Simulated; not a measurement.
# Y2Si2O8Ag4, r2SCAN: a self-consistent calculation at fixed positions

Program: an electronic-structure code (development build), plane waves with its own PAW datasets. The cell is a known structure type with other elements put in, at an estimated volume. It was generated, and needn't be a real material.

## Input

Lengths are in Å, energies in eV and positions fractional. Keys for the starting density, mixing and convergence are left out.

```yaml
crystal:
  lattice:
    - [7.326505, 0.0, 0.0]
    - [0.0, 5.775197, 0.0]
    - [0.043529, 0.0, 5.694337]
  atoms:
    - { symbol: "Y", position: [0.0, 0.192, 0.001] }
    - { symbol: "Y", position: [0.5, 0.808, 0.501] }
    - { symbol: Si, position: [0.252, 0.698, 0.022] }
    - { symbol: Si, position: [0.752, 0.302, 0.522] }
    - { symbol: O, position: [0.712, 0.587, 0.429] }
    - { symbol: O, position: [0.212, 0.413, 0.929] }
    - { symbol: Ag, position: [0.5, 0.198, 0.001] }
    - { symbol: Ag, position: [0.0, 0.802, 0.501] }
    - { symbol: O, position: [0.299, 0.705, 0.303] }
    - { symbol: O, position: [0.799, 0.295, 0.803] }
    - { symbol: Ag, position: [0.75, 0.7, 0.0] }
    - { symbol: Ag, position: [0.25, 0.3, 0.5] }
    - { symbol: O, position: [0.95, 0.212, 0.352] }
    - { symbol: O, position: [0.45, 0.788, 0.852] }
    - { symbol: O, position: [0.566, 0.15, 0.44] }
    - { symbol: O, position: [0.066, 0.85, 0.94] }
kpoints:
  mp_grid: { grid: [3, 3, 3], shift: [0.0, 0.0, 0.0] }
magnetization:
  spin_polarized: false
scf:
  occupations: { method: tetrahedron }
  lower_state_search: "off"
hamiltonian:
  pseudopotentials: { kind: paw }
  xc: r2scan
basis:
  ecutwfc: 500
```

## Result

- Free energy: -43971.9015 eV per cell, -2748.2438 eV per atom (its zero depends on the PAW datasets)
- Valence electrons: 154
- k-points at the start of the run: 10
- Spin: not polarised

Electrons near each atom are the smooth valence density's integral over a sphere (radii in Å: Y 1.40, Si 1.40, O 0.95, Ag 1.40). The spheres may overlap, only waves up to 11 Å⁻¹ are summed, and the values aren't ionic charges.

| Atom | Electrons |
|---|---|
| Y 1 | 9.59 |
| Y 2 | 9.59 |
| Si 3 | 5.80 |
| Si 4 | 5.80 |
| O 5 | 5.80 |
| O 6 | 5.80 |
| Ag 7 | 17.85 |
| Ag 8 | 17.85 |
| O 9 | 5.91 |
| O 10 | 5.91 |
| Ag 11 | 17.88 |
| Ag 12 | 17.88 |
| O 13 | 5.77 |
| O 14 | 5.77 |
| O 15 | 5.82 |
| O 16 | 5.82 |

Long-wave Fourier components of the smooth valence density, as its integral over the cell times exp(-iG·r), in electrons:

| h k l | d, Å | Re | Im |
|---|---|---|---|
| 0 1 0 | 5.775 | 1.37 | 0.00 |
| 1 1 0 | 4.535 | -14.9 | 9.16 |
| 1 -1 0 | 4.535 | 14.9 | -9.16 |
| 1 0 1 | 4.513 | -11.4 | 14.9 |
| 1 0 -1 | 4.479 | -8.54 | 15.5 |
| 0 1 1 | 4.055 | 0.73 | -3.96 |
| 0 1 -1 | 4.055 | -0.73 | -3.96 |
| 2 0 0 | 3.663 | 7.85 | -0.27 |
| 1 1 1 | 3.556 | -2.48 | -5.35 |
| 1 -1 1 | 3.556 | -2.48 | -5.35 |
| 1 1 -1 | 3.539 | -3.54 | -2.31 |
| 1 -1 -1 | 3.539 | -3.54 | -2.31 |
| 2 1 0 | 3.093 | 35.4 | -0.59 |
| 2 -1 0 | 3.093 | 35.4 | -0.59 |

This state isn't known to be the ground state.
